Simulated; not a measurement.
# Pt2Mo, ωPBEh: a self-consistent calculation at fixed positions

Program: an electronic-structure code (development build), plane waves with its own PAW datasets. The cell is strained, with displaced atoms. It was generated, and needn't be a real material.

## Input

Lengths are in Å, energies in eV and positions fractional. Keys for the starting density, mixing and convergence are left out.

```yaml
crystal:
  lattice:
    - [0.032919, 0.024261, 3.881816]
    - [2.772555, 0.003805, 0.023113]
    - [1.375527, 4.265492, -1.903796]
  atoms:
    - { symbol: Pt, position: [0.345477, 0.602986, 0.699222], spin: 0.0 }
    - { symbol: Pt, position: [0.602264, 0.390085, 0.280245], spin: 0.0 }
    - { symbol: Mo, position: [0.978959, 0.979218, 0.99961], spin: 2.0 }
kpoints:
  mp_grid: { grid: [3, 4, 3], shift: [0, 0, 0] }
magnetization:
  spin_polarized: true
scf:
  occupations: { method: fermi_dirac }
hamiltonian:
  pseudopotentials: { kind: paw }
  xc: wpbeh
basis:
  ecutwfc: 420
```

## Result

The hybrid ran on the mesh above. Its free energy and density were then corrected to a 5×7×4 mesh, by adding the change that a PBE run showed between the two meshes.

- Free energy: -29984.6250 eV per cell, -9994.8750 eV per atom (its zero depends on the PAW datasets)
- Valence electrons: 50
- k-points at the start of the run: 19
- Spin: collinear
- Total spin moment of the cell: about 0.4 μB

Electrons near each atom are the smooth valence density's integral over a sphere (radii in Å: Pt 1.40, Mo 1.40). The spheres may overlap, only waves up to 11 Å⁻¹ are summed, and the values aren't ionic charges. The spin moments are the program's own, from other spheres that don't overlap.

| Atom | Electrons | Spin moment, μB |
|---|---|---|
| Pt 1 | 17.26 | 0.02 |
| Pt 2 | 17.29 | 0.03 |
| Mo 3 | 12.78 | 0.28 |

Long-wave Fourier components of the smooth valence density, as its integral over the cell times exp(-iG·r), in electrons:

| h k l | d, Å | Re | Im |
|---|---|---|---|
| 0 0 1 | 4.276 | 3.23 | -0.42 |
| 1 0 0 | 3.550 | -8.10 | -1.64 |
| 1 0 -1 | 3.518 | -4.10 | -0.13 |
| 0 1 1 | 2.639 | -1.16 | 0.20 |
| 0 1 0 | 2.635 | -8.42 | 0.54 |
| 1 0 1 | 2.311 | 19.0 | 3.88 |
| 1 0 -2 | 2.284 | 20.4 | 1.21 |
| 1 1 0 | 2.274 | 20.2 | 4.22 |
| 1 -1 -1 | 2.238 | 19.4 | 1.11 |
| 0 0 2 | 2.138 | -7.50 | -1.60 |
| 1 1 1 | 2.015 | -0.57 | -0.09 |
| 1 1 -1 | 2.000 | 2.68 | 0.93 |
| 0 1 2 | 1.990 | 16.5 | 2.44 |
| 1 -1 0 | 1.987 | 5.41 | 0.18 |

This state isn't known to be the ground state.
